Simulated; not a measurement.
# Cr2Pd4O8, PBE +U: a self-consistent calculation at fixed positions

Program: an electronic-structure code (development build), plane waves with its own PAW datasets. The cell is a known structure type with other elements put in, at an estimated volume. It was generated, and needn't be a real material.

## Input

Lengths are in Å, energies in eV and positions fractional. Keys for the starting density, mixing and convergence are left out.

```yaml
crystal:
  lattice:
    - [0.0, 3.35315976, 0.0]
    - [6.70631952, 0.0, 0.0]
    - [1.67657988, 1.67657988, -5.38697752]
  atoms:
    - { symbol: Cr, position: [0.0, 0.0, 0.0] }
    - { symbol: Cr, position: [0.0, 0.5, 0.0] }
    - { symbol: Pd, position: [0.355, 0.1775, 0.29] }
    - { symbol: Pd, position: [0.355, 0.6775, 0.29] }
    - { symbol: Pd, position: [0.645, 0.3225, 0.71] }
    - { symbol: Pd, position: [0.645, 0.8225, 0.71] }
    - { symbol: O, position: [0.0, 0.25, 0.0] }
    - { symbol: O, position: [0.0, 0.75, 0.0] }
    - { symbol: O, position: [0.5, 0.0, 0.0] }
    - { symbol: O, position: [0.5, 0.5, 0.0] }
    - { symbol: O, position: [0.155, 0.0775, 0.69] }
    - { symbol: O, position: [0.155, 0.5775, 0.69] }
    - { symbol: O, position: [0.845, 0.4225, 0.31] }
    - { symbol: O, position: [0.845, 0.9225, 0.31] }
kpoints:
  mp_grid: { grid: [6, 3, 4], shift: [0.5, 0.5, 0.5] }
magnetization:
  spin_polarized: true
scf:
  occupations: { method: methfessel_paxton, width: 0.1482 }
hamiltonian:
  pseudopotentials: { kind: paw }
  xc: pbe
  hubbard:
    projectors: all-electron-ortho-atomic
    sites: [{ species: Cr, l: d, u_eff: 3.75 }]
basis:
  ecutwfc: 420
```

## Result

- Free energy: -39154.4366 eV per cell, -2796.7455 eV per atom (its zero depends on the PAW datasets)
- Energy extrapolated to zero smearing: -39154.4334 eV per cell
- Valence electrons: 148
- k-points at the start of the run: 36
- Spin: collinear
- Total spin moment of the cell: about -3.1 μB

Electrons near each atom are the smooth valence density's integral over a sphere (radii in Å: Cr 1.40, Pd 1.40, O 0.95). The spheres may overlap, only waves up to 11 Å⁻¹ are summed, and the values aren't ionic charges. The spin moments are the program's own, from other spheres that don't overlap.

| Atom | Electrons | Spin moment, μB |
|---|---|---|
| Cr 1 | 18.78 | 1.17 |
| Cr 2 | 18.78 | 1.17 |
| Pd 3 | 17.30 | -0.85 |
| Pd 4 | 17.30 | -0.85 |
| Pd 5 | 17.30 | -0.85 |
| Pd 6 | 17.30 | -0.85 |
| O 7 | 6.05 | -0.25 |
| O 8 | 6.05 | -0.25 |
| O 9 | 6.05 | -0.25 |
| O 10 | 6.05 | -0.25 |
| O 11 | 5.79 | -0.29 |
| O 12 | 5.79 | -0.29 |
| O 13 | 5.79 | -0.29 |
| O 14 | 5.79 | -0.29 |

Long-wave Fourier components of the smooth valence density, as its integral over the cell times exp(-iG·r), in electrons:

| h k l | d, Å | Re | Im |
|---|---|---|---|
| 0 0 1 | 5.387 | 22.4 | 0.00 |
| 0 2 0 | 3.202 | -0.18 | 0.00 |
| 0 2 1 | 3.202 | -0.18 | 0.00 |
| 1 0 0 | 3.202 | -0.18 | 0.00 |
| 1 0 1 | 3.202 | -0.18 | 0.00 |
| 0 0 2 | 2.693 | -15.5 | 0.00 |
| 0 2 2 | 2.451 | 36.8 | 0.00 |
| 0 2 -1 | 2.451 | 36.8 | 0.00 |
| 1 0 2 | 2.451 | 36.8 | 0.00 |
| 1 0 -1 | 2.451 | 36.8 | 0.00 |
| 1 2 1 | 2.371 | 52.7 | 0.00 |
| 1 -2 0 | 2.371 | 52.7 | 0.00 |
| 1 2 0 | 2.170 | -12.4 | 0.00 |
| 1 2 2 | 2.170 | -12.4 | 0.00 |

This state isn't known to be the ground state.
